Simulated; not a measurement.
# H8Ru2Mg4, PBE: a self-consistent calculation at fixed positions

Program: an electronic-structure code (development build), plane waves with its own PAW datasets. The cell is strained, with displaced atoms. It was generated, and needn't be a real material.

## Input

Lengths are in Å, energies in eV and positions fractional. Keys for the starting density, mixing and convergence are left out.

```yaml
crystal:
  lattice:
    - [3.512661, 4.338805, 0.068561]
    - [3.508754, -4.335551, -0.039605]
    - [-0.019938, -0.062031, -5.042778]
  atoms:
    - { symbol: H, position: [0.288845, 0.702644, 0.516737] }
    - { symbol: H, position: [0.725892, 0.284455, 0.992128] }
    - { symbol: H, position: [0.715974, 0.286514, 0.508039] }
    - { symbol: H, position: [0.288649, 0.712742, 0.992828] }
    - { symbol: Ru, position: [0.14685, 0.869778, 0.734051] }
    - { symbol: Ru, position: [0.836593, 0.132798, 0.270061] }
    - { symbol: H, position: [0.877217, 0.667613, 0.769751] }
    - { symbol: H, position: [0.114765, 0.319581, 0.228864] }
    - { symbol: H, position: [0.619445, 0.86774, 0.259527] }
    - { symbol: H, position: [0.336936, 0.116144, 0.75686] }
    - { symbol: Mg, position: [0.63741, 0.95016, 0.750644] }
    - { symbol: Mg, position: [0.329409, 0.055786, 0.275965] }
    - { symbol: Mg, position: [0.905516, 0.621908, 0.257565] }
    - { symbol: Mg, position: [0.073142, 0.342796, 0.735698] }
kpoints:
  mp_grid: { grid: [4, 4, 4], shift: [0.0, 0.0, 0.0] }
magnetization:
  spin_polarized: false
scf:
  occupations: { method: fermi_dirac }
  lower_state_search: "off"
hamiltonian:
  pseudopotentials: { kind: paw }
  xc: pbe
basis:
  ecutwfc: 420
```

## Result

- Free energy: -19582.9596 eV per cell, -1398.7828 eV per atom (its zero depends on the PAW datasets)
- Energy extrapolated to zero smearing: -19582.9584 eV per cell
- Valence electrons: 80
- k-points at the start of the run: 36
- Spin: not polarised

Electrons near each atom are the smooth valence density's integral over a sphere (radii in Å: H 0.66, Ru 1.40, Mg 1.40). The spheres may overlap, only waves up to 11 Å⁻¹ are summed, and the values aren't ionic charges.

| Atom | Electrons |
|---|---|
| H 1 | 0.65 |
| H 2 | 0.65 |
| H 3 | 0.68 |
| H 4 | 0.63 |
| Ru 5 | 15.52 |
| Ru 6 | 15.44 |
| H 7 | 0.69 |
| H 8 | 0.69 |
| H 9 | 0.69 |
| H 10 | 0.77 |
| Mg 11 | 9.02 |
| Mg 12 | 9.03 |
| Mg 13 | 8.90 |
| Mg 14 | 8.95 |

Long-wave Fourier components of the smooth valence density, as its integral over the cell times exp(-iG·r), in electrons:

| h k l | d, Å | Re | Im |
|---|---|---|---|
| 1 0 0 | 5.459 | 20.1 | 0.69 |
| 0 1 0 | 5.455 | 23.7 | -1.67 |
| 0 0 1 | 5.042 | -5.38 | 0.35 |
| 1 -1 0 | 4.336 | -15.3 | -0.62 |
| 1 0 -1 | 3.745 | -15.8 | 0.65 |
| 0 1 1 | 3.720 | -12.6 | 2.59 |
| 0 1 -1 | 3.685 | 7.89 | -0.70 |
| 1 0 1 | 3.664 | 12.4 | 1.06 |
| 1 1 0 | 3.511 | -4.25 | -3.06 |
| 1 -1 -1 | 3.329 | 6.26 | 0.56 |
| 1 -1 1 | 3.248 | -4.64 | 0.66 |
| 1 1 -1 | 2.892 | 0.56 | 0.46 |
| 1 1 1 | 2.870 | -1.53 | 1.22 |
| 2 0 0 | 2.729 | -6.93 | -0.69 |

This state isn't known to be the ground state.
